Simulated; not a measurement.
# TiNi2Sn, PBE: a self-consistent calculation at fixed positions

Program: an electronic-structure code (development build), plane waves with its own PAW datasets. The cell is a known structure type with other elements put in, at an estimated volume. It was generated, and needn't be a real material.

## Input

Lengths are in Å, energies in eV and positions fractional. Keys for the starting density, mixing and convergence are left out.

```yaml
crystal:
  lattice:
    - [0.0, 3.054455, 3.054455]
    - [3.054455, 0.0, 3.054455]
    - [3.054455, 3.054455, 0.0]
  atoms:
    - { symbol: Ti, position: [0.5, 0.5, 0.5] }
    - { symbol: Ni, position: [0.25, 0.25, 0.25] }
    - { symbol: Ni, position: [0.75, 0.75, 0.75] }
    - { symbol: Sn, position: [0.0, 0.0, 0.0] }
kpoints:
  mp_grid: { grid: [5, 5, 5], shift: [0.0, 0.0, 0.0] }
magnetization:
  spin_polarized: false
scf:
  occupations: { method: fermi_dirac, width: 0.0756 }
  lower_state_search: "off"
hamiltonian:
  pseudopotentials: { kind: paw }
  xc: pbe
basis:
  ecutwfc: 420
```

## Result

- Free energy: -20205.0851 eV per cell, -5051.2713 eV per atom (its zero depends on the PAW datasets)
- Energy extrapolated to zero smearing: -20205.0707 eV per cell
- Valence electrons: 62
- k-points at the start of the run: 10
- Spin: not polarised

Electrons near each atom are the smooth valence density's integral over a sphere (radii in Å: Ti 1.40, Ni 1.38, Sn 1.40). The spheres may overlap, only waves up to 11 Å⁻¹ are summed, and the values aren't ionic charges.

| Atom | Electrons |
|---|---|
| Ti 1 | 11.04 |
| Ni 2 | 17.79 |
| Ni 3 | 17.79 |
| Sn 4 | 12.62 |

Long-wave Fourier components of the smooth valence density, as its integral over the cell times exp(-iG·r), in electrons:

| h k l | d, Å | Re | Im |
|---|---|---|---|
| 1 1 1 | 3.527 | 1.07 | 0.00 |
| 0 0 1 | 3.527 | 1.07 | 0.00 |
| 0 1 0 | 3.527 | 1.07 | 0.00 |
| 1 0 0 | 3.527 | 1.07 | 0.00 |
| 0 1 1 | 3.054 | -11.9 | 0.00 |
| 1 0 1 | 3.054 | -11.9 | 0.00 |
| 1 1 0 | 3.054 | -11.9 | 0.00 |
| 1 2 1 | 2.160 | 33.3 | 0.00 |
| 2 1 1 | 2.160 | 33.3 | 0.00 |
| 0 1 -1 | 2.160 | 33.3 | 0.00 |
| 1 0 -1 | 2.160 | 33.3 | 0.00 |
| 1 1 2 | 2.160 | 33.3 | 0.00 |
| 1 -1 0 | 2.160 | 33.3 | 0.00 |
| 1 2 2 | 1.842 | 0.35 | 0.00 |

This state isn't known to be the ground state.
